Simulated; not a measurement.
# Bi2Pd4O8Nb2, r2SCAN: a self-consistent calculation at fixed positions

Program: an electronic-structure code (development build), plane waves with its own PAW datasets. The cell is a known structure type with other elements put in, at an estimated volume. It was generated, and needn't be a real material.

## Input

Lengths are in Å, energies in eV and positions fractional. Keys for the starting density, mixing and convergence are left out.

```yaml
crystal:
  lattice:
    - [6.915603, 0.0, 0.0]
    - [0.0, 6.915603, 0.0]
    - [0.0, 0.0, 4.358664]
  atoms:
    - { symbol: Bi, position: [0.25, 0.25, 0.4956] }
    - { symbol: Bi, position: [0.75, 0.75, 0.5044] }
    - { symbol: Pd, position: [0.0, 0.0, 0.0] }
    - { symbol: Pd, position: [0.5, 0.0, 0.0] }
    - { symbol: Pd, position: [0.5, 0.5, 0.0] }
    - { symbol: Pd, position: [0.0, 0.5, 0.0] }
    - { symbol: O, position: [0.25, 0.9778, 0.235] }
    - { symbol: O, position: [0.5222, 0.25, 0.235] }
    - { symbol: O, position: [0.25, 0.5222, 0.235] }
    - { symbol: O, position: [0.9778, 0.25, 0.235] }
    - { symbol: O, position: [0.75, 0.0222, 0.765] }
    - { symbol: O, position: [0.0222, 0.75, 0.765] }
    - { symbol: O, position: [0.75, 0.4778, 0.765] }
    - { symbol: O, position: [0.4778, 0.75, 0.765] }
    - { symbol: Nb, position: [0.75, 0.25, 0.5] }
    - { symbol: Nb, position: [0.25, 0.75, 0.5] }
kpoints:
  mp_grid: { grid: [3, 3, 4], shift: [0.5, 0.5, 0.5] }
magnetization:
  spin_polarized: false
scf:
  occupations: { method: gaussian, width: 0.023 }
  lower_state_search: "off"
hamiltonian:
  pseudopotentials: { kind: paw }
  xc: r2scan
basis:
  ecutwfc: 500
```

## Result

- Free energy: -66433.2660 eV per cell, -4152.0791 eV per atom (its zero depends on the PAW datasets)
- Energy extrapolated to zero smearing: -66433.2659 eV per cell
- Valence electrons: 176
- k-points at the start of the run: 6
- Spin: not polarised

Electrons near each atom are the smooth valence density's integral over a sphere (radii in Å: Bi 1.40, Pd 1.40, O 0.95, Nb 1.40). The spheres may overlap, only waves up to 11 Å⁻¹ are summed, and the values aren't ionic charges.

| Atom | Electrons |
|---|---|
| Bi 1 | 12.94 |
| Bi 2 | 12.94 |
| Pd 3 | 17.78 |
| Pd 4 | 17.78 |
| Pd 5 | 17.78 |
| Pd 6 | 17.78 |
| O 7 | 5.85 |
| O 8 | 5.85 |
| O 9 | 5.85 |
| O 10 | 5.85 |
| O 11 | 5.85 |
| O 12 | 5.85 |
| O 13 | 5.85 |
| O 14 | 5.85 |
| Nb 15 | 11.99 |
| Nb 16 | 11.99 |

Long-wave Fourier components of the smooth valence density, as its integral over the cell times exp(-iG·r), in electrons:

| h k l | d, Å | Re | Im |
|---|---|---|---|
| 1 1 0 | 4.890 | 2.79 | 0.00 |
| 1 -1 0 | 4.890 | -2.79 | 0.00 |
| 0 0 1 | 4.359 | 22.1 | 0.00 |
| 0 1 1 | 3.687 | -17.1 | 0.00 |
| 0 1 -1 | 3.687 | 17.1 | 0.00 |
| 1 0 1 | 3.687 | -17.1 | 0.00 |
| 1 0 -1 | 3.687 | 17.1 | 0.00 |
| 0 2 0 | 3.458 | 17.4 | 0.00 |
| 2 0 0 | 3.458 | 17.4 | 0.00 |
| 1 1 1 | 3.254 | 2.89 | 0.00 |
| 1 1 -1 | 3.254 | 2.89 | 0.00 |
| 1 -1 1 | 3.254 | -2.89 | 0.00 |
| 1 -1 -1 | 3.254 | -2.89 | 0.00 |
| 0 2 1 | 2.709 | 68.8 | 0.00 |

This state isn't known to be the ground state.
